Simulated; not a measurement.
# Al4Zn2Se8, r2SCAN: a self-consistent calculation at fixed positions

Program: an electronic-structure code (development build), plane waves with its own PAW datasets. The cell is disordered. It was generated, and needn't be a real material.

## Input

Lengths are in Å, energies in eV and positions fractional. Keys for the starting density, mixing and convergence are left out.

```yaml
crystal:
  lattice:
    - [7.244894, -0.375634, -0.13019]
    - [-0.6591, 6.350989, 0.365731]
    - [0.016799, 0.58924, 6.512389]
  atoms:
    - { symbol: Al, position: [0.507615, 0.550608, 0.18165] }
    - { symbol: Al, position: [0.463103, 0.036249, 0.668683] }
    - { symbol: Al, position: [0.179672, 0.712195, 0.050493] }
    - { symbol: Al, position: [0.994193, 0.077347, 0.676543] }
    - { symbol: Zn, position: [0.894025, 0.405038, 0.876903] }
    - { symbol: Zn, position: [0.167822, 0.696476, 0.636245] }
    - { symbol: Se, position: [0.266545, 0.016732, 0.309032] }
    - { symbol: Se, position: [0.253558, 0.289595, 0.935515] }
    - { symbol: Se, position: [0.166363, 0.39288, 0.379797] }
    - { symbol: Se, position: [0.734935, 0.272484, 0.391364] }
    - { symbol: Se, position: [0.574565, 0.067718, 0.067125] }
    - { symbol: Se, position: [0.495397, 0.482988, 0.611778] }
    - { symbol: Se, position: [0.912498, 0.945151, 0.156239] }
    - { symbol: Se, position: [0.710156, 0.764208, 0.839868] }
kpoints:
  mp_grid: { grid: [3, 3, 3], shift: [0.0, 0.0, 0.0] }
magnetization:
  spin_polarized: false
scf:
  occupations: { method: cold, width: 0.0599 }
  lower_state_search: "off"
hamiltonian:
  pseudopotentials: { kind: paw }
  xc: r2scan
basis:
  ecutwfc: 500
```

## Result

- Free energy: -52634.2675 eV per cell, -3759.5905 eV per atom (its zero depends on the PAW datasets)
- Energy extrapolated to zero smearing: -52634.2659 eV per cell
- Valence electrons: 164
- k-points at the start of the run: 14
- Spin: not polarised

Electrons near each atom are the smooth valence density's integral over a sphere (radii in Å: Al 1.40, Zn 1.40, Se 1.40). The spheres may overlap, only waves up to 11 Å⁻¹ are summed, and the values aren't ionic charges.

| Atom | Electrons |
|---|---|
| Al 1 | 1.74 |
| Al 2 | 1.76 |
| Al 3 | 1.81 |
| Al 4 | 1.72 |
| Zn 5 | 10.94 |
| Zn 6 | 11.06 |
| Se 7 | 15.02 |
| Se 8 | 14.94 |
| Se 9 | 15.01 |
| Se 10 | 14.89 |
| Se 11 | 14.92 |
| Se 12 | 14.88 |
| Se 13 | 14.91 |
| Se 14 | 14.96 |

Long-wave Fourier components of the smooth valence density, as the integral over the cell of the density times exp(-iG·r), in electrons:

| h k l | d, Å | Re | Im |
|---|---|---|---|
| 1 0 0 | 7.168 | -1.80 | -4.34 |
| 0 0 1 | 6.469 | 5.75 | -6.35 |
| 0 1 0 | 6.251 | -0.10 | -21.7 |
| 1 -1 0 | 5.118 | 7.81 | 4.30 |
| 0 1 1 | 4.861 | 3.68 | -30.9 |
| 1 0 1 | 4.809 | -4.24 | 8.17 |
| 1 0 -1 | 4.796 | 9.59 | 24.7 |
| 1 1 0 | 4.388 | -8.77 | 12.8 |
| 1 -1 -1 | 4.263 | 15.6 | -4.14 |
| 0 1 -1 | 4.201 | 43.7 | 34.3 |
| 1 1 1 | 3.820 | -30.9 | -0.26 |
| 1 -1 1 | 3.804 | 5.60 | 15.6 |
| 2 0 0 | 3.584 | -28.2 | -12.9 |
| 1 1 -1 | 3.469 | -37.1 | 11.3 |

This state isn't known to be the ground state.
